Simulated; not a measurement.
# Cl4S4Nb2, a composed functional: a self-consistent calculation at fixed positions

Program: an electronic-structure code (development build), plane waves with its own PAW datasets. The cell is a known structure type with other elements put in, then strained and with its atoms displaced. It was generated, and needn't be a real material.

## Input

Lengths are in Å, energies in eV and positions fractional. Keys for the starting density, mixing and convergence are left out.

```yaml
crystal:
  lattice:
    - [6.20161, 0.015733, -0.047855]
    - [-3.082419, 5.491519, -0.023008]
    - [-2.62642, 1.659239, 6.353526]
  atoms:
    - { symbol: Cl, position: [0.586916, 0.369053, 0.202477] }
    - { symbol: Cl, position: [0.419647, 0.644695, 0.784939] }
    - { symbol: S, position: [0.914109, 0.105687, 0.640113] }
    - { symbol: S, position: [0.086363, 0.892439, 0.354015] }
    - { symbol: Cl, position: [0.153935, 0.544497, 0.217382] }
    - { symbol: Cl, position: [0.84907, 0.484779, 0.794195] }
    - { symbol: S, position: [0.291427, 0.035852, 0.86551] }
    - { symbol: S, position: [0.738361, 0.969952, 0.155668] }
    - { symbol: Nb, position: [0.162065, 0.29863, 0.982177] }
    - { symbol: Nb, position: [0.889543, 0.74946, 0.984932] }
kpoints:
  mp_grid: { grid: [4, 4, 3], shift: [0.0, 0.0, 0.0] }
magnetization:
  spin_polarized: false
scf:
  occupations: { method: fermi_dirac, width: 0.0154 }
  lower_state_search: "off"
hamiltonian:
  pseudopotentials: { kind: paw }
  xc:
    exchange: { pbe: { weight: 1.0, kappa: 0.832, mu: 0.118 } }
    correlation: lyp
basis:
  ecutwfc: 420
```

## Result

- Free energy: -16732.4733 eV per cell, -1673.2473 eV per atom (its zero depends on the PAW datasets)
- Energy extrapolated to zero smearing: -16732.4718 eV per cell
- Valence electrons: 78
- k-points at the start of the run: 26
- Spin: not polarised

Electrons near each atom are the smooth valence density's integral over a sphere (radii in Å: Cl 1.28, S 1.32, Nb 1.40). The spheres may overlap, only waves up to 11 Å⁻¹ are summed, and the values aren't ionic charges.

| Atom | Electrons |
|---|---|
| Cl 1 | 6.29 |
| Cl 2 | 6.35 |
| S 3 | 5.11 |
| S 4 | 5.13 |
| Cl 5 | 6.30 |
| Cl 6 | 6.33 |
| S 7 | 5.20 |
| S 8 | 5.17 |
| Nb 9 | 11.35 |
| Nb 10 | 11.41 |

Long-wave Fourier components of the smooth valence density, as the integral over the cell of the density times exp(-iG·r), in electrons:

| h k l | d, Å | Re | Im |
|---|---|---|---|
| 0 0 1 | 6.347 | 27.4 | 1.70 |
| 0 1 0 | 5.330 | -5.19 | 1.66 |
| 1 0 0 | 5.262 | 16.2 | -1.88 |
| 1 -1 -1 | 5.074 | 12.3 | -2.83 |
| 1 -1 0 | 4.836 | 10.3 | -0.79 |
| 0 1 1 | 4.690 | -6.27 | -0.28 |
| 1 0 -1 | 4.625 | 5.79 | -2.30 |
| 0 1 -1 | 3.662 | -4.68 | 0.65 |
| 1 0 1 | 3.648 | 5.63 | -1.11 |
| 1 -1 -2 | 3.438 | 2.98 | -2.06 |
| 1 -1 1 | 3.222 | 5.36 | -0.08 |
| 0 0 2 | 3.174 | -1.84 | 3.04 |
| 1 1 0 | 3.164 | -3.77 | 3.81 |
| 1 -2 -1 | 3.142 | -9.02 | 0.43 |

This state isn't known to be the ground state.
